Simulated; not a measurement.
# F8V6, r2SCAN: a self-consistent calculation at fixed positions

Program: an electronic-structure code (development build), plane waves with its own PAW datasets. The cell is a known structure type with other elements put in, at an estimated volume. It was generated, and needn't be a real material.

## Input

Lengths are in Å, energies in eV and positions fractional. Keys for the starting density, mixing and convergence are left out.

```yaml
crystal:
  lattice:
    - [-3.42415646, 3.42415646, 3.42415646]
    - [3.42415646, -3.42415646, 3.42415646]
    - [3.42415646, 3.42415646, -3.42415646]
  atoms:
    - { symbol: F, position: [0.166, 0.166, 0.166] }
    - { symbol: F, position: [0.834, 0.5, 0.0] }
    - { symbol: F, position: [0.5, 0.0, 0.334] }
    - { symbol: F, position: [0.0, 0.834, 0.5] }
    - { symbol: F, position: [0.334, 0.5, 0.0] }
    - { symbol: F, position: [0.666, 0.666, 0.666] }
    - { symbol: F, position: [0.0, 0.334, 0.5] }
    - { symbol: F, position: [0.5, 0.0, 0.834] }
    - { symbol: V, position: [0.25, 0.625, 0.375] }
    - { symbol: V, position: [0.375, 0.25, 0.625] }
    - { symbol: V, position: [0.75, 0.875, 0.125] }
    - { symbol: V, position: [0.125, 0.75, 0.875] }
    - { symbol: V, position: [0.625, 0.375, 0.25] }
    - { symbol: V, position: [0.875, 0.125, 0.75] }
kpoints:
  mp_grid: { grid: [4, 4, 4], shift: [0.5, 0.5, 0.5] }
magnetization:
  spin_polarized: false
scf:
  occupations: { method: gaussian, width: 0.0325 }
  lower_state_search: "off"
hamiltonian:
  pseudopotentials: { kind: paw }
  xc: r2scan
basis:
  ecutwfc: 500
```

## Result

- Free energy: -23969.5884 eV per cell, -1712.1135 eV per atom (its zero depends on the PAW datasets)
- Energy extrapolated to zero smearing: -23969.5810 eV per cell
- Valence electrons: 134
- k-points at the start of the run: 6
- Spin: not polarised

Electrons near each atom are the smooth valence density's integral over a sphere (radii in Å: F 0.96, V 1.40). The spheres may overlap, only waves up to 11 Å⁻¹ are summed, and the values aren't ionic charges.

| Atom | Electrons |
|---|---|
| F 1 | 6.73 |
| F 2 | 6.73 |
| F 3 | 6.73 |
| F 4 | 6.73 |
| F 5 | 6.73 |
| F 6 | 6.73 |
| F 7 | 6.73 |
| F 8 | 6.73 |
| V 9 | 11.79 |
| V 10 | 11.79 |
| V 11 | 11.79 |
| V 12 | 11.79 |
| V 13 | 11.79 |
| V 14 | 11.79 |

Long-wave Fourier components of the smooth valence density, as its integral over the cell times exp(-iG·r), in electrons:

| h k l | d, Å | Re | Im |
|---|---|---|---|
| 0 1 1 | 2.796 | 0.40 | 13.3 |
| 0 1 -2 | 2.796 | 0.40 | 13.3 |
| 0 2 -1 | 2.796 | -0.40 | 13.3 |
| 1 0 1 | 2.796 | 0.40 | 13.3 |
| 1 0 -2 | 2.796 | -0.40 | -13.3 |
| 1 1 0 | 2.796 | 0.40 | 13.3 |
| 1 1 -2 | 2.796 | -0.40 | -13.3 |
| 1 -2 1 | 2.796 | -0.40 | -13.3 |
| 2 0 -1 | 2.796 | 0.40 | -13.3 |
| 1 -2 0 | 2.796 | 0.40 | 13.3 |
| 2 -1 0 | 2.796 | -0.40 | 13.3 |
| 2 -1 -1 | 2.796 | -0.40 | 13.3 |
| 2 0 0 | 2.421 | -4.45 | 0.00 |
| 0 0 2 | 2.421 | -4.45 | 0.00 |

This state isn't known to be the ground state.
